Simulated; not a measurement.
# AlCr, PBE: a self-consistent calculation at fixed positions

Program: an electronic-structure code (development build), plane waves with its own PAW datasets. The cell is a known structure type with other elements put in, then strained and with its atoms displaced. It was generated, and needn't be a real material.

## Input

Lengths are in Å, energies in eV and positions fractional. Keys for the starting density, mixing and convergence are left out.

```yaml
crystal:
  lattice:
    - [-0.094238, 2.594309, 2.631496]
    - [2.515453, -0.060875, 2.598134]
    - [2.481782, 2.527275, -0.027204]
  atoms:
    - { symbol: Al, position: [0.961076, 0.967414, 0.07687] }
    - { symbol: Cr, position: [0.254736, 0.262642, 0.209719] }
kpoints:
  mp_grid: { grid: [6, 6, 6], shift: [0.5, 0.0, 0.5] }
magnetization:
  spin_polarized: false
scf:
  occupations: { method: fermi_dirac }
  lower_state_search: "off"
hamiltonian:
  pseudopotentials: { kind: paw }
  xc: pbe
basis:
  ecutwfc: 420
```

## Result

- Free energy: -3910.4091 eV per cell, -1955.2045 eV per atom (its zero depends on the PAW datasets)
- Energy extrapolated to zero smearing: -3910.3328 eV per cell
- Valence electrons: 17
- k-points at the start of the run: 108
- Spin: not polarised

Electrons near each atom are the smooth valence density's integral over a sphere (radii in Å: Al 1.40, Cr 1.40). The spheres may overlap, only waves up to 11 Å⁻¹ are summed, and the values aren't ionic charges.

| Atom | Electrons |
|---|---|
| Al 1 | 2.83 |
| Cr 2 | 13.59 |

Long-wave Fourier components of the smooth valence density, as its integral over the cell times exp(-iG·r), in electrons:

| h k l | d, Å | Re | Im |
|---|---|---|---|
| 1 0 0 | 3.064 | 0.26 | -9.34 |
| 0 1 0 | 3.012 | -0.25 | -9.23 |
| 0 0 1 | 2.958 | 2.78 | -9.30 |
| 1 1 1 | 2.916 | -0.88 | 9.05 |
| 1 1 0 | 2.628 | -8.26 | 1.02 |
| 1 0 1 | 2.589 | -8.00 | -1.93 |
| 0 1 1 | 2.543 | -8.00 | -1.49 |
| 1 -1 0 | 1.861 | 5.91 | 0.29 |
| 1 0 -1 | 1.849 | 5.87 | -1.81 |
| 2 1 1 | 1.846 | 5.83 | 0.64 |
| 0 1 -1 | 1.843 | 5.73 | -2.09 |
| 1 2 1 | 1.806 | 5.70 | 0.34 |
| 1 1 2 | 1.771 | 5.34 | 2.33 |
| 2 1 0 | 1.596 | 0.57 | 4.84 |

This state isn't known to be the ground state.
